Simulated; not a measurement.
# ZrSe2Ni3Tl3, a composed functional: a self-consistent calculation at fixed positions

Program: an electronic-structure code (development build), plane waves with its own PAW datasets. The cell is a stack of two films. It was generated, and needn't be a real material.

## Input

Lengths are in Å, energies in eV and positions fractional. Keys for the starting density, mixing and convergence are left out.

```yaml
crystal:
  lattice:
    - [3.55172, -0.018095, 0.013107]
    - [-0.027411, 5.456302, 0.019365]
    - [0.039566, 0.038588, 10.734913]
  atoms:
    - { symbol: Zr, position: [0.16951, 0.661896, 0.157777] }
    - { symbol: Se, position: [0.640739, 0.965424, 0.259941] }
    - { symbol: Se, position: [0.672508, 0.433594, 0.03601] }
    - { symbol: Ni, position: [0.547947, 0.080735, 0.469858] }
    - { symbol: Ni, position: [0.627062, 0.575202, 0.692288] }
    - { symbol: Ni, position: [0.641085, 0.093964, 0.884877] }
    - { symbol: Tl, position: [0.097728, 0.582445, 0.471829] }
    - { symbol: Tl, position: [0.079276, 0.058581, 0.672114] }
    - { symbol: Tl, position: [0.069415, 0.563245, 0.893579] }
kpoints:
  mp_grid: { grid: [5, 4, 2], shift: [0.0, 0.5, 0.5] }
magnetization:
  spin_polarized: false
scf:
  occupations: { method: gaussian, width: 0.0596 }
  lower_state_search: "off"
hamiltonian:
  pseudopotentials: { kind: paw }
  xc: { exchange: r2scan, correlation: pbesol }
basis:
  ecutwfc: 500
```

## Result

- Free energy: -67133.5479 eV per cell, -7459.2831 eV per atom (its zero depends on the PAW datasets)
- Energy extrapolated to zero smearing: -67133.5410 eV per cell
- Valence electrons: 137
- k-points at the start of the run: 20
- Spin: not polarised

Electrons near each atom are the smooth valence density's integral over a sphere (radii in Å: Zr 1.40, Se 1.40, Ni 1.38, Tl 1.40). The spheres may overlap, only waves up to 11 Å⁻¹ are summed, and the values aren't ionic charges.

| Atom | Electrons |
|---|---|
| Zr 1 | 10.07 |
| Se 2 | 15.18 |
| Se 3 | 15.77 |
| Ni 4 | 17.29 |
| Ni 5 | 17.21 |
| Ni 6 | 17.22 |
| Tl 7 | 11.22 |
| Tl 8 | 11.26 |
| Tl 9 | 11.67 |

Long-wave Fourier components of the smooth valence density, as its integral over the cell times exp(-iG·r), in electrons:

| h k l | d, Å | Re | Im |
|---|---|---|---|
| 0 0 1 | 10.735 | 1.64 | 12.7 |
| 0 1 0 | 5.456 | 0.52 | 1.11 |
| 0 0 2 | 5.367 | 6.21 | 3.69 |
| 0 1 1 | 4.878 | -9.98 | -13.1 |
| 0 1 -1 | 4.850 | -24.4 | 6.59 |
| 0 1 2 | 3.840 | 1.12 | 3.02 |
| 0 1 -2 | 3.812 | -21.8 | -35.4 |
| 0 0 3 | 3.578 | -5.32 | 2.84 |
| 1 0 0 | 3.551 | -22.2 | 28.0 |
| 1 0 1 | 3.379 | -1.97 | 12.9 |
| 1 0 -1 | 3.364 | 8.30 | 7.96 |
| 0 1 3 | 3.002 | -15.5 | 23.6 |
| 1 -1 0 | 2.990 | -30.4 | -4.03 |
| 0 1 -3 | 2.982 | -16.1 | -21.7 |

This state isn't known to be the ground state.
